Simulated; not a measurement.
# Ru2OsCl6, a composed functional: a self-consistent calculation at fixed positions

Program: an electronic-structure code (development build), plane waves with its own PAW datasets. The cell is a known structure type with other elements put in, at an estimated volume. It was generated, and needn't be a real material.

## Input

Lengths are in Å, energies in eV and positions fractional. Keys for the starting density, mixing and convergence are left out.

```yaml
crystal:
  lattice:
    - [0.0, 4.48771442, 4.48771442]
    - [4.48771442, 0.0, 4.48771442]
    - [4.48771442, 4.48771442, 0.0]
  atoms:
    - { symbol: Ru, position: [0.25, 0.25, 0.25] }
    - { symbol: Ru, position: [0.75, 0.75, 0.75] }
    - { symbol: Os, position: [0.0, 0.0, 0.0] }
    - { symbol: Cl, position: [0.757, 0.243, 0.243] }
    - { symbol: Cl, position: [0.243, 0.757, 0.243] }
    - { symbol: Cl, position: [0.243, 0.757, 0.757] }
    - { symbol: Cl, position: [0.757, 0.243, 0.757] }
    - { symbol: Cl, position: [0.243, 0.243, 0.757] }
    - { symbol: Cl, position: [0.757, 0.757, 0.243] }
kpoints:
  mp_grid: { grid: [4, 4, 4], shift: [0.0, 0.0, 0.0] }
magnetization:
  spin_polarized: false
scf:
  occupations: { method: fermi_dirac }
  lower_state_search: "off"
hamiltonian:
  pseudopotentials: { kind: paw }
  xc:
    exchange: { pbe: { weight: 1.0, kappa: 0.598, mu: 0.2116 } }
    correlation: { pbe: { weight: 1.0, beta: 0.054 } }
basis:
  ecutwfc: 420
```

## Result

- Free energy: -29576.6731 eV per cell, -3286.2970 eV per atom (its zero depends on the PAW datasets)
- Energy extrapolated to zero smearing: -29576.3255 eV per cell
- Valence electrons: 90
- k-points at the start of the run: 8
- Spin: not polarised

Electrons near each atom are the smooth valence density's integral over a sphere (radii in Å: Ru 1.40, Os 1.40, Cl 1.28). The spheres may overlap, only waves up to 11 Å⁻¹ are summed, and the values aren't ionic charges.

| Atom | Electrons |
|---|---|
| Ru 1 | 14.42 |
| Ru 2 | 14.42 |
| Os 3 | 15.86 |
| Cl 4 | 6.34 |
| Cl 5 | 6.34 |
| Cl 6 | 6.34 |
| Cl 7 | 6.34 |
| Cl 8 | 6.34 |
| Cl 9 | 6.34 |

Long-wave Fourier components of the smooth valence density, as its integral over the cell times exp(-iG·r), in electrons:

| h k l | d, Å | Re | Im |
|---|---|---|---|
| 0 0 1 | 5.182 | 14.4 | 0.00 |
| 0 1 0 | 5.182 | 14.4 | 0.00 |
| 1 0 0 | 5.182 | 14.4 | 0.00 |
| 1 1 1 | 5.182 | 14.4 | 0.00 |
| 0 1 1 | 4.488 | -2.61 | 0.00 |
| 1 0 1 | 4.488 | -2.61 | 0.00 |
| 1 1 0 | 4.488 | -2.61 | 0.00 |
| 0 1 -1 | 3.173 | 22.2 | 0.00 |
| 1 0 -1 | 3.173 | 22.2 | 0.00 |
| 1 1 2 | 3.173 | 22.2 | 0.00 |
| 1 2 1 | 3.173 | 22.2 | 0.00 |
| 1 -1 0 | 3.173 | 22.2 | 0.00 |
| 2 1 1 | 3.173 | 22.2 | 0.00 |
| 0 1 2 | 2.706 | 7.87 | 0.00 |

This state isn't known to be the ground state.
